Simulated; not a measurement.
# Eu4O4I4, PBE +U: a self-consistent calculation at fixed positions

Program: an electronic-structure code (development build), plane waves with its own PAW datasets. The cell is a slab in vacuum. It was generated, and needn't be a real material.

## Input

Lengths are in Å, energies in eV and positions fractional. Keys for the starting density, mixing and convergence are left out.

```yaml
crystal:
  lattice:
    - [3.985894, 0.0, 0.0]
    - [0.000397, -9.169392, 0.0]
    - [0.0, 0.0, 22.949966]
  atoms:
    - { symbol: Eu, position: [0.009349, 0.09255, 0.045243], spin: 7.0 }
    - { symbol: Eu, position: [0.021759, 0.132135, 0.220868], spin: 7.0 }
    - { symbol: Eu, position: [0.508198, 0.869834, 0.127745], spin: 7.0 }
    - { symbol: Eu, position: [0.494769, 0.876237, 0.30676], spin: 7.0 }
    - { symbol: O, position: [0.027831, 0.986513, 0.14226] }
    - { symbol: O, position: [0.038451, 0.003343, 0.30161] }
    - { symbol: O, position: [0.52306, 0.001562, 0.041755] }
    - { symbol: O, position: [0.44844, 0.991918, 0.211141] }
    - { symbol: I, position: [0.974594, 0.674521, 0.04549] }
    - { symbol: I, position: [0.992375, 0.685485, 0.214569] }
    - { symbol: I, position: [0.507342, 0.3293, 0.125506] }
    - { symbol: I, position: [0.484209, 0.32705, 0.309023] }
kpoints:
  mp_grid: { grid: [5, 2, 1], shift: [0.5, 0.5, 0.0] }
magnetization:
  spin_polarized: true
scf:
  occupations: { method: gaussian, width: 0.1327 }
hamiltonian:
  pseudopotentials: { kind: paw }
  xc: pbe
  hubbard:
    sites: [{ species: Eu, l: f, u_eff: 2.15 }]
    projectors: all-electron-ortho-atomic
basis:
  ecutwfc: 420
```

## Result

- Free energy: -67398.6276 eV per cell, -5616.5523 eV per atom (its zero depends on the PAW datasets)
- Energy extrapolated to zero smearing: -67398.5876 eV per cell
- Valence electrons: 160
- k-points at the start of the run: 5
- Spin: collinear
- Total spin moment of the cell: about 24.1 μB

Electrons near each atom are the smooth valence density's integral over a sphere (radii in Å: Eu 1.40, O 0.95, I 1.40). The spheres may overlap, only waves up to 11 Å⁻¹ are summed, and the values aren't ionic charges. The spin moments are the program's own, from other spheres that don't overlap.

| Atom | Electrons | Spin moment, μB |
|---|---|---|
| Eu 1 | 14.90 | 6.09 |
| Eu 2 | 14.86 | 5.92 |
| Eu 3 | 14.84 | 5.95 |
| Eu 4 | 14.80 | 6.21 |
| O 5 | 5.70 | -0.16 |
| O 6 | 5.65 | -0.17 |
| O 7 | 5.70 | -0.18 |
| O 8 | 5.68 | -0.21 |
| I 9 | 15.08 | -0.20 |
| I 10 | 15.13 | -0.08 |
| I 11 | 15.10 | -0.09 |
| I 12 | 15.05 | -0.24 |

Long-wave Fourier components of the smooth valence density, as the integral over the cell of the density times exp(-iG·r), in electrons:

| h k l | d, Å | Re | Im |
|---|---|---|---|
| 0 0 1 | 22.950 | 59.7 | -116 |
| 0 0 2 | 11.475 | -33.6 | -49.3 |
| 0 1 0 | 9.169 | 40.2 | 3.54 |
| 0 1 1 | 8.515 | 15.9 | -22.2 |
| 0 1 -1 | 8.515 | 15.4 | 35.4 |
| 0 0 3 | 7.650 | 7.27 | -3.98 |
| 0 1 2 | 7.163 | -2.80 | -8.76 |
| 0 1 -2 | 7.163 | -14.1 | 16.2 |
| 0 1 3 | 5.874 | 3.18 | -0.74 |
| 0 1 -3 | 5.874 | 1.52 | -2.51 |
| 0 0 4 | 5.737 | 8.73 | -36.0 |
| 0 1 4 | 4.864 | 2.96 | -2.64 |
| 0 1 -4 | 4.864 | 8.89 | 13.9 |
| 0 0 5 | 4.590 | -17.4 | -15.5 |

This state isn't known to be the ground state.
